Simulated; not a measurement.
# Ho2Pt2Ge4, revPBE: a self-consistent calculation at fixed positions

Program: an electronic-structure code (development build), plane waves with its own PAW datasets. The cell is a known structure type with other elements put in, at an estimated volume. It was generated, and needn't be a real material.

## Input

Lengths are in Å, energies in eV and positions fractional. Keys for the starting density, mixing and convergence are left out.

```yaml
crystal:
  lattice:
    - [4.323358, 0.0, 0.0]
    - [2.161679, -8.427927, 0.0]
    - [0.0, 0.0, -4.272946]
  atoms:
    - { symbol: Ho, position: [0.107, 0.786, 0.75] }
    - { symbol: Ho, position: [0.893, 0.214, 0.25] }
    - { symbol: Pt, position: [0.316, 0.368, 0.75] }
    - { symbol: Pt, position: [0.684, 0.632, 0.25] }
    - { symbol: Ge, position: [0.749, 0.502, 0.75] }
    - { symbol: Ge, position: [0.251, 0.498, 0.25] }
    - { symbol: Ge, position: [0.457, 0.086, 0.75] }
    - { symbol: Ge, position: [0.543, 0.914, 0.25] }
kpoints:
  mp_grid: { grid: [4, 2, 4], shift: [0.5, 0.5, 0.0] }
magnetization:
  spin_polarized: false
scf:
  occupations: { method: methfessel_paxton, width: 0.0162 }
  lower_state_search: "off"
hamiltonian:
  pseudopotentials: { kind: paw }
  xc: revpbe
basis:
  ecutwfc: 420
```

## Result

- Free energy: -64916.8314 eV per cell, -8114.6039 eV per atom (its zero depends on the PAW datasets)
- Energy extrapolated to zero smearing: -64916.8302 eV per cell
- Valence electrons: 134
- k-points at the start of the run: 12
- Spin: not polarised

Electrons near each atom are the smooth valence density's integral over a sphere (radii in Å: Ho 1.40, Pt 1.40, Ge 1.40). The spheres may overlap, only waves up to 11 Å⁻¹ are summed, and the values aren't ionic charges.

| Atom | Electrons |
|---|---|
| Ho 1 | 18.93 |
| Ho 2 | 18.93 |
| Pt 3 | 17.46 |
| Pt 4 | 17.46 |
| Ge 5 | 13.50 |
| Ge 6 | 13.50 |
| Ge 7 | 13.11 |
| Ge 8 | 13.11 |

Long-wave Fourier components of the smooth valence density, as the integral over the cell of the density times exp(-iG·r), in electrons:

| h k l | d, Å | Re | Im |
|---|---|---|---|
| 0 1 0 | 8.428 | -17.6 | 0.00 |
| 0 2 0 | 4.214 | 1.44 | 0.00 |
| 1 0 0 | 4.188 | -7.52 | 0.00 |
| 1 1 0 | 4.188 | -7.53 | 0.00 |
| 0 1 1 | 3.811 | -0.22 | 0.00 |
| 0 1 -1 | 3.811 | 0.22 | 0.00 |
| 1 2 0 | 3.426 | -3.62 | 0.00 |
| 1 -1 0 | 3.426 | -3.60 | 0.00 |
| 0 2 1 | 3.000 | -15.9 | 0.00 |
| 0 2 -1 | 3.000 | 15.9 | 0.00 |
| 1 0 1 | 2.991 | 22.5 | 0.00 |
| 1 0 -1 | 2.991 | -22.5 | 0.00 |
| 1 1 1 | 2.991 | -22.5 | 0.00 |
| 1 1 -1 | 2.991 | 22.5 | 0.00 |

This state isn't known to be the ground state. Spin polarisation was switched off, and a magnetic state may lie much lower.
